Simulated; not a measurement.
# GdAs, a composed functional: a self-consistent calculation at fixed positions

Program: an electronic-structure code (development build), plane waves with its own PAW datasets. The cell is a known structure type with other elements put in, then strained and with its atoms displaced. It was generated, and needn't be a real material.

## Input

Lengths are in Å, energies in eV and positions fractional. Keys for the starting density, mixing and convergence are left out.

```yaml
crystal:
  lattice:
    - [0.04486, 3.010677, 2.963343]
    - [3.041349, 0.01128, 2.996924]
    - [3.044419, 3.047328, 0.008209]
  atoms:
    - { symbol: Gd, position: [0.975277, 0.99926, 0.038876] }
    - { symbol: As, position: [0.51428, 0.555989, 0.463176] }
kpoints:
  mp_grid: { grid: [5, 5, 5], shift: [0.5, 0.5, 0.0] }
magnetization:
  spin_polarized: false
scf:
  occupations: { method: fermi_dirac, width: 0.0582 }
  lower_state_search: "off"
hamiltonian:
  pseudopotentials: { kind: paw }
  xc: { exchange: rpw86, correlation: none }
basis:
  ecutwfc: 420
```

## Result

- Free energy: -14136.4108 eV per cell, -7068.2054 eV per atom (its zero depends on the PAW datasets)
- Energy extrapolated to zero smearing: -14136.3699 eV per cell
- Valence electrons: 33
- k-points at the start of the run: 63
- Spin: not polarised

Electrons near each atom are the smooth valence density's integral over a sphere (radii in Å: Gd 1.40, As 1.40). The spheres may overlap, only waves up to 11 Å⁻¹ are summed, and the values aren't ionic charges.

| Atom | Electrons |
|---|---|
| Gd 1 | 15.80 |
| As 2 | 14.24 |

Long-wave Fourier components of the smooth valence density, as the integral over the cell of the density times exp(-iG·r), in electrons:

| h k l | d, Å | Re | Im |
|---|---|---|---|
| 1 1 1 | 3.496 | 0.82 | 1.34 |
| 0 0 1 | 3.483 | 0.55 | -5.41 |
| 0 1 0 | 3.479 | 1.30 | 3.91 |
| 1 0 0 | 3.427 | 0.50 | 2.80 |
| 1 0 1 | 3.023 | 20.6 | 0.51 |
| 0 1 1 | 3.020 | 20.4 | -3.73 |
| 1 1 0 | 2.976 | 19.4 | -2.69 |
| 1 1 2 | 2.154 | 14.6 | -2.21 |
| 1 2 1 | 2.135 | 13.6 | -4.62 |
| 0 1 -1 | 2.130 | 13.3 | -2.39 |
| 1 -1 0 | 2.120 | 14.4 | 3.03 |
| 2 1 1 | 2.112 | 14.3 | -1.71 |
| 1 0 -1 | 2.105 | 13.6 | 0.40 |
| 1 2 2 | 1.832 | -0.68 | 0.28 |

A later search on this cell and these settings reached a lower state, so the state above isn't the ground state. Spin polarisation was switched off, and a magnetic state may lie much lower.
